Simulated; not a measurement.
# Cl4Mg2, B3LYP: a self-consistent calculation at fixed positions

Program: an electronic-structure code (development build), plane waves with its own PAW datasets. The cell is a known structure type with other elements put in, at an estimated volume. It was generated, and needn't be a real material.

## Input

Lengths are in Å, energies in eV and positions fractional. Keys for the starting density, mixing and convergence are left out.

```yaml
crystal:
  lattice:
    - [5.586083, 0.0, 0.0]
    - [0.0, 5.586083, 0.0]
    - [0.0, 0.0, 3.691406]
  atoms:
    - { symbol: Cl, position: [0.3018, 0.3018, 0.0] }
    - { symbol: Cl, position: [0.1982, 0.8018, 0.5] }
    - { symbol: Cl, position: [0.6982, 0.6982, 0.0] }
    - { symbol: Cl, position: [0.8018, 0.1982, 0.5] }
    - { symbol: Mg, position: [0.0, 0.0, 0.0] }
    - { symbol: Mg, position: [0.5, 0.5, 0.5] }
kpoints:
  mp_grid: { grid: [2, 2, 3], shift: [0, 0, 0] }
magnetization:
  spin_polarized: false
scf:
  occupations: { method: fermi_dirac }
hamiltonian:
  pseudopotentials: { kind: paw }
  xc: b3lyp
basis:
  ecutwfc: 420
```

## Result

The hybrid ran on the mesh above. Its free energy and density were then corrected to a 3×3×5 mesh, by adding the change that a BLYP run showed between the two meshes.

- Free energy: -8205.5636 eV per cell, -1367.5939 eV per atom (its zero depends on the PAW datasets)
- Valence electrons: 48
- k-points at the start of the run: 6
- Spin: not polarised

Electrons near each atom are the smooth valence density's integral over a sphere (radii in Å: Cl 1.28, Mg 1.40). The spheres may overlap, only waves up to 11 Å⁻¹ are summed, and the values aren't ionic charges.

| Atom | Electrons |
|---|---|
| Cl 1 | 6.37 |
| Cl 2 | 6.37 |
| Cl 3 | 6.37 |
| Cl 4 | 6.37 |
| Mg 5 | 9.26 |
| Mg 6 | 9.26 |

Long-wave Fourier components of the smooth valence density, as its integral over the cell times exp(-iG·r), in electrons:

| h k l | d, Å | Re | Im |
|---|---|---|---|
| 1 1 0 | 3.950 | 17.5 | 0.00 |
| 1 -1 0 | 3.950 | 17.5 | 0.00 |
| 0 1 1 | 3.080 | 9.53 | 0.00 |
| 0 1 -1 | 3.080 | 9.53 | 0.00 |
| 1 0 1 | 3.080 | 9.53 | 0.00 |
| 1 0 -1 | 3.080 | 9.53 | 0.00 |
| 0 2 0 | 2.793 | 3.62 | 0.00 |
| 2 0 0 | 2.793 | 3.62 | 0.00 |
| 1 1 1 | 2.697 | -10.9 | 0.00 |
| 1 1 -1 | 2.697 | -10.9 | 0.00 |
| 1 -1 1 | 2.697 | 10.9 | 0.00 |
| 1 -1 -1 | 2.697 | 10.9 | 0.00 |
| 1 2 0 | 2.498 | 6.01 | 0.00 |
| 1 -2 0 | 2.498 | -6.01 | 0.00 |

This state isn't known to be the ground state.
